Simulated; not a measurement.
# Pd2Sn, BLYP: a self-consistent calculation at fixed positions

Program: an electronic-structure code (development build), plane waves with its own PAW datasets. The cell is a crystal's, with a point defect. It was generated, and needn't be a real material.

## Input

Lengths are in Å, energies in eV and positions fractional. Keys for the starting density, mixing and convergence are left out.

```yaml
crystal:
  lattice:
    - [-0.061501, 3.351113, 3.272004]
    - [3.146604, -0.011865, 3.222368]
    - [3.130931, 3.285804, 0.003808]
  atoms:
    - { symbol: Pd, position: [0.201037, 0.273913, 0.297599] }
    - { symbol: Pd, position: [0.745347, 0.763397, 0.739836] }
    - { symbol: Sn, position: [0.036738, 0.946428, 0.965666] }
kpoints:
  mp_grid: { grid: [5, 5, 5], shift: [0.5, 0.5, 0.0] }
magnetization:
  spin_polarized: false
scf:
  occupations: { method: fermi_dirac }
  lower_state_search: "off"
hamiltonian:
  pseudopotentials: { kind: paw }
  xc: blyp
basis:
  ecutwfc: 420
```

## Result

- Free energy: -20016.3267 eV per cell, -6672.1089 eV per atom (its zero depends on the PAW datasets)
- Energy extrapolated to zero smearing: -20016.2957 eV per cell
- Valence electrons: 50
- k-points at the start of the run: 63
- Spin: not polarised

Electrons near each atom are the smooth valence density's integral over a sphere (radii in Å: Pd 1.40, Sn 1.40). The spheres may overlap, only waves up to 11 Å⁻¹ are summed, and the values aren't ionic charges.

| Atom | Electrons |
|---|---|
| Pd 1 | 17.24 |
| Pd 2 | 17.18 |
| Sn 3 | 12.36 |

Long-wave Fourier components of the smooth valence density, as its integral over the cell times exp(-iG·r), in electrons:

| h k l | d, Å | Re | Im |
|---|---|---|---|
| 1 0 0 | 3.814 | 13.2 | -1.57 |
| 0 1 0 | 3.738 | 8.10 | 3.25 |
| 1 1 1 | 3.718 | 11.0 | 2.87 |
| 0 0 1 | 3.715 | 4.43 | 2.61 |
| 1 0 1 | 3.323 | -16.2 | -1.41 |
| 1 1 0 | 3.245 | -15.9 | -0.34 |
| 0 1 1 | 3.169 | -15.8 | 10.1 |
| 2 1 1 | 2.341 | 24.5 | 2.43 |
| 1 -1 0 | 2.321 | 22.5 | 1.65 |
| 0 1 -1 | 2.303 | 23.9 | 0.76 |
| 1 0 -1 | 2.283 | 21.8 | 2.10 |
| 1 1 2 | 2.267 | 22.0 | 0.00 |
| 1 2 1 | 2.251 | 21.9 | 0.53 |
| 2 0 1 | 2.016 | 3.65 | -1.60 |

This state isn't known to be the ground state.
